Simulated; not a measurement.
# Eu2Co4Al17P, a composed functional: a self-consistent calculation at fixed positions

Program: an electronic-structure code (development build), plane waves with its own PAW datasets. The cell is a crystal's, with a point defect. It was generated, and needn't be a real material.

## Input

Lengths are in Å, energies in eV and positions fractional. Keys for the starting density, mixing and convergence are left out.

```yaml
crystal:
  lattice:
    - [8.149045, -0.013069, -0.00769]
    - [-4.089652, 7.062407, 4.052302]
    - [-0.007623, 0.009068, 8.08107]
  atoms:
    - { symbol: Eu, position: [0.039353, 0.022988, 0.974762], spin: 7.0 }
    - { symbol: Eu, position: [0.021009, 0.97722, 0.513183], spin: 7.0 }
    - { symbol: Co, position: [0.313924, 0.648577, 0.166289], spin: 3.0 }
    - { symbol: Co, position: [0.337273, 0.653247, 0.666521], spin: 3.0 }
    - { symbol: Co, position: [0.630544, 0.32704, 0.375741], spin: 3.0 }
    - { symbol: Co, position: [0.645095, 0.291294, 0.855492], spin: 3.0 }
    - { symbol: Al, position: [0.467761, 0.999066, 0.993277] }
    - { symbol: Al, position: [0.526396, 0.0428, 0.454998] }
    - { symbol: Al, position: [0.534557, 0.52078, 0.252604] }
    - { symbol: Al, position: [0.54821, 0.533328, 0.730076] }
    - { symbol: Al, position: [0.041774, 0.534356, 0.229475] }
    - { symbol: Al, position: [0.010115, 0.479082, 0.779105] }
    - { symbol: Al, position: [0.169475, 0.385013, 0.049384] }
    - { symbol: Al, position: [0.214587, 0.412026, 0.569555] }
    - { symbol: Al, position: [0.815546, 0.216969, 0.114152] }
    - { symbol: P, position: [0.783562, 0.22615, 0.637107] }
    - { symbol: Al, position: [0.582108, 0.786394, 0.342337] }
    - { symbol: Al, position: [0.535712, 0.742644, 0.895282] }
    - { symbol: Al, position: [0.776992, 0.585858, 0.491323] }
    - { symbol: Al, position: [0.813929, 0.571874, 0.948275] }
    - { symbol: Al, position: [0.180241, 0.758892, 0.376083] }
    - { symbol: Al, position: [0.253118, 0.829928, 0.801125] }
    - { symbol: Al, position: [0.438148, 0.193257, 0.172158] }
    - { symbol: Al, position: [0.448121, 0.255676, 0.647485] }
kpoints:
  mp_grid: { grid: [3, 3, 3], shift: [0.5, 0.0, 0.0] }
magnetization:
  spin_polarized: true
scf:
  occupations: { method: fermi_dirac }
hamiltonian:
  pseudopotentials: { kind: paw }
  xc: { exchange: r2scan, correlation: pbe }
basis:
  ecutwfc: 500
```

## Result

- Free energy: -48027.5666 eV per cell, -2001.1486 eV per atom (its zero depends on the PAW datasets)
- Energy extrapolated to zero smearing: -48027.4377 eV per cell
- Valence electrons: 158
- k-points at the start of the run: 14
- Spin: collinear
- Total spin moment of the cell: about 14.4 μB

Electrons near each atom are the smooth valence density's integral over a sphere (radii in Å: Eu 1.40, Co 1.39, Al 1.40, P 1.39). The spheres may overlap, only waves up to 11 Å⁻¹ are summed, and the values aren't ionic charges. The spin moments are the program's own, from other spheres that don't overlap.

| Atom | Electrons | Spin moment, μB |
|---|---|---|
| Eu 1 | 14.75 | 6.91 |
| Eu 2 | 14.76 | 6.90 |
| Co 3 | 17.11 | 0.00 |
| Co 4 | 16.92 | 0.09 |
| Co 5 | 17.19 | 0.06 |
| Co 6 | 17.19 | 0.10 |
| Al 7 | 2.40 | 0.00 |
| Al 8 | 2.36 | 0.00 |
| Al 9 | 2.40 | 0.00 |
| Al 10 | 2.30 | 0.00 |
| Al 11 | 2.59 | 0.00 |
| Al 12 | 2.30 | 0.00 |
| Al 13 | 2.04 | -0.01 |
| Al 14 | 2.00 | 0.00 |
| Al 15 | 2.12 | 0.00 |
| P 16 | 4.34 | 0.00 |
| Al 17 | 1.95 | -0.01 |
| Al 18 | 2.02 | 0.00 |
| Al 19 | 2.14 | 0.00 |
| Al 20 | 1.91 | -0.01 |
| Al 21 | 1.98 | -0.01 |
| Al 22 | 2.00 | -0.01 |
| Al 23 | 2.07 | -0.01 |
| Al 24 | 2.32 | -0.01 |

Long-wave Fourier components of the smooth valence density, as its integral over the cell times exp(-iG·r), in electrons:

| h k l | d, Å | Re | Im |
|---|---|---|---|
| 1 -1 0 | 7.066 | -10.3 | -4.94 |
| 0 1 0 | 7.051 | -9.47 | -5.88 |
| 1 0 0 | 7.046 | -13.5 | -7.45 |
| 0 1 1 | 7.018 | 6.73 | 1.52 |
| 0 0 1 | 7.005 | -2.85 | 6.77 |
| 1 -1 -1 | 5.743 | -2.27 | 6.13 |
| 1 0 1 | 5.733 | 0.04 | -2.18 |
| 1 -2 -1 | 4.462 | -8.34 | -0.24 |
| 1 -1 1 | 4.450 | -3.34 | 4.86 |
| 1 1 1 | 4.447 | -2.53 | 1.13 |
| 1 0 -1 | 4.445 | 5.86 | -5.55 |
| 1 -2 0 | 4.078 | 73.9 | -15.0 |
| 2 -1 0 | 4.074 | 74.1 | -2.02 |
| 0 2 1 | 4.067 | 1.45 | -13.4 |

This state isn't known to be the ground state.
